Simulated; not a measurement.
# SnRhFe, HSE06: a self-consistent calculation at fixed positions

Program: an electronic-structure code (development build), plane waves with its own PAW datasets. The cell is a known structure type with other elements put in, then strained and with its atoms displaced. It was generated, and needn't be a real material.

## Input

Lengths are in Å, energies in eV and positions fractional. Keys for the starting density, mixing and convergence are left out.

```yaml
crystal:
  lattice:
    - [0.014037, 3.130469, 3.08223]
    - [3.132678, 0.009557, 3.086709]
    - [3.13317, 3.13544, 0.009066]
  atoms:
    - { symbol: Sn, position: [0.009386, 0.014155, 0.977967] }
    - { symbol: Rh, position: [0.227718, 0.259907, 0.26421], spin: 1.0 }
    - { symbol: Fe, position: [0.50149, 0.48037, 0.507623], spin: 4.0 }
kpoints:
  mp_grid: { grid: [3, 3, 3], shift: [0, 0, 0] }
magnetization:
  spin_polarized: true
scf:
  occupations: { method: fermi_dirac }
hamiltonian:
  pseudopotentials: { kind: paw }
  xc: hse06
basis:
  ecutwfc: 420
```

## Result

The hybrid ran on the mesh above. Its free energy and density were then corrected to a 5×5×5 mesh, by adding the change that a PBE run showed between the two meshes.

- Free energy: -16912.7854 eV per cell, -5637.5951 eV per atom (its zero depends on the PAW datasets)
- Valence electrons: 47
- k-points at the start of the run: 14
- Spin: collinear
- Total spin moment of the cell: about 3.4 μB

Electrons near each atom are the smooth valence density's integral over a sphere (radii in Å: Sn 1.40, Rh 1.40, Fe 1.40). The spheres may overlap, only waves up to 11 Å⁻¹ are summed, and the values aren't ionic charges. The spin moments are the program's own, from other spheres that don't overlap.

| Atom | Electrons | Spin moment, μB |
|---|---|---|
| Sn 1 | 12.31 | -0.09 |
| Rh 2 | 16.43 | 0.42 |
| Fe 3 | 15.08 | 3.55 |

Long-wave Fourier components of the smooth valence density, as its integral over the cell times exp(-iG·r), in electrons:

| h k l | d, Å | Re | Im |
|---|---|---|---|
| 1 1 1 | 3.605 | -2.83 | 11.4 |
| 0 0 1 | 3.591 | -4.21 | -10.3 |
| 0 1 0 | 3.590 | -3.73 | -14.6 |
| 1 0 0 | 3.583 | -1.29 | -12.5 |
| 1 0 1 | 3.128 | 8.78 | -0.57 |
| 0 1 1 | 3.126 | 8.90 | 2.99 |
| 1 1 0 | 3.080 | 8.60 | -0.77 |
| 1 1 2 | 2.216 | 22.7 | 0.15 |
| 1 -1 0 | 2.206 | 22.5 | 0.50 |
| 1 2 1 | 2.199 | 22.4 | 0.58 |
| 2 1 1 | 2.196 | 22.5 | 1.09 |
| 0 1 -1 | 2.193 | 22.3 | 0.44 |
| 1 0 -1 | 2.189 | 22.2 | 0.92 |
| 1 2 2 | 1.887 | -4.02 | -6.82 |

This state isn't known to be the ground state.
